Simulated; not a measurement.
# Al4Sn4SbIr2Mg, PBE: a self-consistent calculation at fixed positions

Program: an electronic-structure code (development build), plane waves with its own PAW datasets. The cell is a stack of two films. It was generated, and needn't be a real material.

## Input

Lengths are in Å, energies in eV and positions fractional. Keys for the starting density, mixing and convergence are left out.

```yaml
crystal:
  lattice:
    - [4.31038, -0.013454, -0.028482]
    - [2.143538, 3.712379, -0.006023]
    - [-0.115508, 0.038482, 17.321936]
  atoms:
    - { symbol: Al, position: [0.385066, 0.949485, 0.078093] }
    - { symbol: Al, position: [0.657493, 0.339293, 0.260407] }
    - { symbol: Al, position: [0.003511, 0.655634, 0.447635] }
    - { symbol: Al, position: [0.277974, 0.02724, 0.646394] }
    - { symbol: Sn, position: [0.640805, 0.344024, 0.121425] }
    - { symbol: Sn, position: [0.012781, 0.681888, 0.313257] }
    - { symbol: Sn, position: [0.342757, 0.959331, 0.490567] }
    - { symbol: Sn, position: [0.663726, 0.405066, 0.693874] }
    - { symbol: Sb, position: [0.485401, 0.308306, 0.919346] }
    - { symbol: Ir, position: [0.210207, 0.883854, 0.844993] }
    - { symbol: Ir, position: [0.880862, 0.514662, 0.965347] }
    - { symbol: Mg, position: [0.940331, 0.542297, 0.793601] }
kpoints:
  mp_grid: { grid: [5, 5, 1], shift: [0.0, 0.0, 0.5] }
magnetization:
  spin_polarized: false
scf:
  occupations: { method: fermi_dirac }
  lower_state_search: "off"
hamiltonian:
  pseudopotentials: { kind: paw }
  xc: pbe
basis:
  ecutwfc: 420
```

## Result

- Free energy: -58518.8879 eV per cell, -4876.5740 eV per atom (its zero depends on the PAW datasets)
- Energy extrapolated to zero smearing: -58518.7796 eV per cell
- Valence electrons: 127
- k-points at the start of the run: 13
- Spin: not polarised

Electrons near each atom are the smooth valence density's integral over a sphere (radii in Å: Al 1.40, Sn 1.40, Sb 1.40, Ir 1.40, Mg 1.40). The spheres may overlap, only waves up to 11 Å⁻¹ are summed, and the values aren't ionic charges.

| Atom | Electrons |
|---|---|
| Al 1 | 2.18 |
| Al 2 | 2.23 |
| Al 3 | 2.39 |
| Al 4 | 2.16 |
| Sn 5 | 12.57 |
| Sn 6 | 12.53 |
| Sn 7 | 12.43 |
| Sn 8 | 12.54 |
| Sb 9 | 13.49 |
| Ir 10 | 16.00 |
| Ir 11 | 16.07 |
| Mg 12 | 9.46 |

Long-wave Fourier components of the smooth valence density, as its integral over the cell times exp(-iG·r), in electrons:

| h k l | d, Å | Re | Im |
|---|---|---|---|
| 0 0 1 | 17.321 | 25.3 | 21.1 |
| 0 0 2 | 8.660 | 2.56 | 25.0 |
| 0 0 3 | 5.774 | -5.38 | 5.30 |
| 0 0 4 | 4.330 | -1.11 | 5.63 |
| 1 0 0 | 3.739 | 1.45 | 4.53 |
| 1 1 0 | 3.719 | 7.12 | -8.84 |
| 0 1 0 | 3.719 | -21.4 | -0.54 |
| 1 0 -1 | 3.665 | -2.40 | 14.3 |
| 1 0 1 | 3.645 | 3.55 | 9.83 |
| 1 1 -1 | 3.643 | -10.6 | 0.26 |
| 0 1 1 | 3.639 | -16.3 | -16.0 |
| 0 1 -1 | 3.633 | -23.0 | -8.38 |
| 1 1 1 | 3.629 | 20.7 | 8.18 |
| 0 0 5 | 3.464 | -27.7 | 7.99 |

This state isn't known to be the ground state.
